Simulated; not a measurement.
# Br2Bi4S8Re2, PBE +U: a self-consistent calculation at fixed positions

Program: an electronic-structure code (development build), plane waves with its own PAW datasets. The cell is a known structure type with other elements put in, at an estimated volume. It was generated, and needn't be a real material.

## Input

Lengths are in Å, energies in eV and positions fractional. Keys for the starting density, mixing and convergence are left out.

```yaml
crystal:
  lattice:
    - [4.22646985, 0.0, 0.0]
    - [0.0, 4.22646985, 0.0]
    - [0.0, 0.0, 20.05127051]
  atoms:
    - { symbol: Br, position: [0.0, 0.0, 0.25] }
    - { symbol: Br, position: [0.0, 0.0, 0.75] }
    - { symbol: Bi, position: [0.5, 0.5, 0.36465] }
    - { symbol: Bi, position: [0.5, 0.5, 0.86465] }
    - { symbol: Bi, position: [0.5, 0.5, 0.13535] }
    - { symbol: Bi, position: [0.5, 0.5, 0.63535] }
    - { symbol: S, position: [0.5, 0.0, 0.4255] }
    - { symbol: S, position: [0.5, 0.0, 0.9255] }
    - { symbol: S, position: [0.0, 0.5, 0.4255] }
    - { symbol: S, position: [0.0, 0.5, 0.9255] }
    - { symbol: S, position: [0.5, 0.0, 0.0745] }
    - { symbol: S, position: [0.5, 0.0, 0.5745] }
    - { symbol: S, position: [0.0, 0.5, 0.0745] }
    - { symbol: S, position: [0.0, 0.5, 0.5745] }
    - { symbol: Re, position: [0.0, 0.0, 0.0] }
    - { symbol: Re, position: [0.0, 0.0, 0.5] }
kpoints:
  mp_grid: { grid: [4, 4, 1], shift: [0.0, 0.0, 0.5] }
magnetization:
  spin_polarized: true
scf:
  occupations: { method: fermi_dirac }
hamiltonian:
  pseudopotentials: { kind: paw }
  xc: pbe
  hubbard:
    projectors: all-electron-ortho-atomic
    sites:
      - { species: Re, l: d, u_eff: 1.11 }
      - { species: S, l: p, u_eff: 0.0 }
    v: [{ species: [Re, S], l: [d, p], v: 0.6, r_cut: 3.105 }]
basis:
  ecutwfc: 420
```

## Result

- Free energy: -84101.6013 eV per cell, -5256.3501 eV per atom (its zero depends on the PAW datasets)
- Energy extrapolated to zero smearing: -84101.5757 eV per cell
- Valence electrons: 152
- k-points at the start of the run: 6
- Spin: collinear, with every site's spin moment under 0.01 μB

Electrons near each atom are the smooth valence density's integral over a sphere (radii in Å: Br 1.40, Bi 1.40, S 1.32, Re 1.40). The spheres may overlap, only waves up to 11 Å⁻¹ are summed, and the values aren't ionic charges.

| Atom | Electrons |
|---|---|
| Br 1 | 6.00 |
| Br 2 | 6.00 |
| Bi 3 | 13.06 |
| Bi 4 | 13.06 |
| Bi 5 | 13.06 |
| Bi 6 | 13.06 |
| S 7 | 5.61 |
| S 8 | 5.61 |
| S 9 | 5.61 |
| S 10 | 5.61 |
| S 11 | 5.61 |
| S 12 | 5.61 |
| S 13 | 5.61 |
| S 14 | 5.61 |
| Re 15 | 13.49 |
| Re 16 | 13.49 |

Long-wave Fourier components of the smooth valence density, as its integral over the cell times exp(-iG·r), in electrons:

| h k l | d, Å | Re | Im |
|---|---|---|---|
| 0 0 2 | 10.026 | 34.2 | 0.00 |
| 0 0 4 | 5.013 | -20.5 | 0.00 |
| 0 1 0 | 4.226 | -10.9 | 0.00 |
| 1 0 0 | 4.226 | -10.9 | 0.00 |
| 0 1 2 | 3.894 | 17.4 | 0.00 |
| 0 1 -2 | 3.894 | 17.4 | 0.00 |
| 1 0 2 | 3.894 | 17.4 | 0.00 |
| 1 0 -2 | 3.894 | 17.4 | 0.00 |
| 0 0 6 | 3.342 | 1.12 | 0.00 |
| 0 1 4 | 3.231 | 57.0 | 0.00 |
| 0 1 -4 | 3.231 | 57.0 | 0.00 |
| 1 0 4 | 3.231 | 57.0 | 0.00 |
| 1 0 -4 | 3.231 | 57.0 | 0.00 |
| 1 1 0 | 2.989 | 32.5 | 0.00 |

This state isn't known to be the ground state.
